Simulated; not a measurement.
# F6AgSn, a composed functional: a self-consistent calculation at fixed positions

Program: an electronic-structure code (development build), plane waves with its own PAW datasets. The cell is strained, with displaced atoms. It was generated, and needn't be a real material.

## Input

Lengths are in Å, energies in eV and positions fractional. Keys for the starting density, mixing and convergence are left out.

```yaml
crystal:
  lattice:
    - [5.158976, 0.028777, -0.081829]
    - [-2.481709, 4.489408, 0.066655]
    - [-0.024282, -2.656585, 4.705327]
  atoms:
    - { symbol: F, position: [0.248409, 0.855421, 0.731837] }
    - { symbol: F, position: [0.747313, 0.148247, 0.259554] }
    - { symbol: F, position: [0.570275, 0.4287, 0.710616] }
    - { symbol: F, position: [0.432984, 0.561446, 0.290877] }
    - { symbol: F, position: [0.865821, 0.127095, 0.732693] }
    - { symbol: F, position: [0.138601, 0.87968, 0.265382] }
    - { symbol: Ag, position: [0.995663, 0.998925, 0.995461] }
    - { symbol: Sn, position: [0.507626, 0.005154, 0.502508] }
kpoints:
  mp_grid: { grid: [4, 5, 4], shift: [0.0, 0.0, 0.5] }
magnetization:
  spin_polarized: false
scf:
  occupations: { method: cold, width: 0.2361 }
  lower_state_search: "off"
hamiltonian:
  pseudopotentials: { kind: paw }
  xc:
    exchange: { pbe: { weight: 1.0, kappa: 0.569, mu: 0.1504 } }
    correlation: pbe
basis:
  ecutwfc: 420
```

## Result

- Free energy: -18296.7730 eV per cell, -2287.0966 eV per atom (its zero depends on the PAW datasets)
- Energy extrapolated to zero smearing: -18296.7701 eV per cell
- Valence electrons: 75
- k-points at the start of the run: 40
- Spin: not polarised

Electrons near each atom are the smooth valence density's integral over a sphere (radii in Å: F 0.96, Ag 1.40, Sn 1.40). The spheres may overlap, only waves up to 11 Å⁻¹ are summed, and the values aren't ionic charges.

| Atom | Electrons |
|---|---|
| F 1 | 6.73 |
| F 2 | 6.73 |
| F 3 | 6.78 |
| F 4 | 6.74 |
| F 5 | 6.79 |
| F 6 | 6.75 |
| Ag 7 | 18.09 |
| Sn 8 | 13.60 |

Long-wave Fourier components of the smooth valence density, as its integral over the cell times exp(-iG·r), in electrons:

| h k l | d, Å | Re | Im |
|---|---|---|---|
| 0 0 1 | 4.720 | -0.53 | 0.57 |
| 1 0 0 | 4.353 | 1.74 | 0.89 |
| 1 -1 0 | 4.276 | 2.62 | -0.14 |
| 0 1 -1 | 4.185 | 2.60 | -0.33 |
| 0 1 0 | 3.935 | 28.9 | -0.82 |
| 1 0 -1 | 3.760 | 27.4 | -0.36 |
| 1 -1 1 | 3.673 | 26.3 | 0.35 |
| 1 0 1 | 2.833 | 19.6 | 0.70 |
| 1 -1 -1 | 2.828 | 15.1 | 0.28 |
| 0 1 -2 | 2.679 | 15.9 | 0.51 |
| 1 1 -1 | 2.620 | 8.78 | -0.30 |
| 2 -1 0 | 2.579 | 1.51 | 0.06 |
| 1 -2 1 | 2.558 | 2.08 | 0.81 |
| 0 1 1 | 2.486 | 7.81 | 0.65 |

This state isn't known to be the ground state.
